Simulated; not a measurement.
# B3SnLa2, r2SCAN: a self-consistent calculation at fixed positions

Program: an electronic-structure code (development build), plane waves with its own PAW datasets. The cell is a crystal's, with a point defect. It was generated, and needn't be a real material.

## Input

Lengths are in Å, energies in eV and positions fractional. Keys for the starting density, mixing and convergence are left out.

```yaml
crystal:
  lattice:
    - [-0.00099, 4.029802, -0.04075]
    - [3.978537, -0.00099, -0.010677]
    - [2.00592, 2.079848, -6.57289]
  atoms:
    - { symbol: B, position: [0.407367, 0.415952, 0.182254] }
    - { symbol: B, position: [0.195408, 0.707971, 0.653988] }
    - { symbol: Sn, position: [0.296649, 0.894178, 0.331796] }
    - { symbol: B, position: [0.607179, 0.602438, 0.845666] }
    - { symbol: La, position: [0.993373, 0.008908, 0.997957] }
    - { symbol: La, position: [0.764453, 0.242468, 0.511292] }
kpoints:
  mp_grid: { grid: [5, 5, 3], shift: [0.5, 0.0, 0.5] }
magnetization:
  spin_polarized: false
scf:
  occupations: { method: fermi_dirac }
  lower_state_search: "off"
hamiltonian:
  pseudopotentials: { kind: paw }
  xc: r2scan
basis:
  ecutwfc: 500
```

## Result

- Free energy: -19035.8410 eV per cell, -3172.6402 eV per atom (its zero depends on the PAW datasets)
- Energy extrapolated to zero smearing: -19035.8114 eV per cell
- Valence electrons: 45
- k-points at the start of the run: 38
- Spin: not polarised

Electrons near each atom are the smooth valence density's integral over a sphere (radii in Å: B 1.15, Sn 1.40, La 1.40). The spheres may overlap, only waves up to 11 Å⁻¹ are summed, and the values aren't ionic charges.

| Atom | Electrons |
|---|---|
| B 1 | 2.78 |
| B 2 | 2.60 |
| Sn 3 | 13.01 |
| B 4 | 2.37 |
| La 5 | 8.28 |
| La 6 | 8.40 |

Long-wave Fourier components of the smooth valence density, as its integral over the cell times exp(-iG·r), in electrons:

| h k l | d, Å | Re | Im |
|---|---|---|---|
| 0 0 1 | 6.546 | -4.96 | -8.03 |
| 1 0 1 | 3.873 | -4.32 | 3.74 |
| 1 0 0 | 3.829 | 1.00 | -5.10 |
| 0 1 1 | 3.812 | 2.73 | -5.10 |
| 0 1 0 | 3.801 | 10.0 | 1.98 |
| 0 0 2 | 3.273 | 2.34 | 5.75 |
| 1 0 2 | 2.990 | 11.1 | 6.25 |
| 0 1 2 | 2.948 | -2.84 | -1.08 |
| 0 1 -1 | 2.932 | -2.62 | 6.02 |
| 1 0 -1 | 2.931 | 10.5 | -1.53 |
| 1 -1 0 | 2.832 | -5.08 | -3.72 |
| 1 1 1 | 2.830 | -6.42 | 1.48 |
| 1 1 2 | 2.615 | 11.9 | 3.71 |
| 1 -1 1 | 2.609 | 6.98 | 5.89 |

This state isn't known to be the ground state.
